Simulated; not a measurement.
# AgSc, a composed functional: a self-consistent calculation at fixed positions

Program: an electronic-structure code (development build), plane waves with its own PAW datasets. The cell is a known structure type with other elements put in, then strained and with its atoms displaced. It was generated, and needn't be a real material.

## Input

Lengths are in Å, energies in eV and positions fractional. Keys for the starting density, mixing and convergence are left out.

```yaml
crystal:
  lattice:
    - [3.10677, -0.045623, 0.022536]
    - [-0.045623, 3.070743, 0.036591]
    - [0.03166, 0.051406, 4.348135]
  atoms:
    - { symbol: Ag, position: [0.95794, 0.944672, 0.960268] }
    - { symbol: Sc, position: [0.52085, 0.515004, 0.476625] }
kpoints:
  mp_grid: { grid: [6, 6, 4], shift: [0.0, 0.0, 0.5] }
magnetization:
  spin_polarized: false
scf:
  occupations: { method: fermi_dirac }
  lower_state_search: "off"
hamiltonian:
  pseudopotentials: { kind: paw }
  xc:
    exchange: { pbe: { weight: 1.0, kappa: 1.072, mu: 0.1592 } }
    correlation: pbesol
basis:
  ecutwfc: 420
```

## Result

- Free energy: -9677.4895 eV per cell, -4838.7448 eV per atom (its zero depends on the PAW datasets)
- Energy extrapolated to zero smearing: -9677.4517 eV per cell
- Valence electrons: 30
- k-points at the start of the run: 72
- Spin: not polarised

Electrons near each atom are the smooth valence density's integral over a sphere (radii in Å: Ag 1.40, Sc 1.40). The spheres may overlap, only waves up to 11 Å⁻¹ are summed, and the values aren't ionic charges.

| Atom | Electrons |
|---|---|
| Ag 1 | 18.11 |
| Sc 2 | 9.48 |

Long-wave Fourier components of the smooth valence density, as its integral over the cell times exp(-iG·r), in electrons:

| h k l | d, Å | Re | Im |
|---|---|---|---|
| 0 0 1 | 4.347 | 6.96 | 2.64 |
| 1 0 0 | 3.106 | 6.12 | 4.24 |
| 0 1 0 | 3.069 | 5.73 | 4.99 |
| 1 0 1 | 2.545 | 14.9 | 5.46 |
| 0 1 1 | 2.536 | 14.4 | 6.42 |
| 1 0 -1 | 2.509 | 15.9 | -1.30 |
| 0 1 -1 | 2.479 | 15.7 | -0.21 |
| 1 -1 0 | 2.216 | 14.1 | -0.96 |
| 0 0 2 | 2.173 | 12.5 | 5.74 |
| 1 1 0 | 2.151 | 11.9 | 4.25 |
| 1 -1 -1 | 1.980 | 3.71 | -1.92 |
| 1 -1 1 | 1.969 | 3.97 | 0.89 |
| 1 1 1 | 1.949 | 1.21 | 6.37 |
| 1 1 -1 | 1.907 | 3.63 | 4.16 |

This state isn't known to be the ground state.
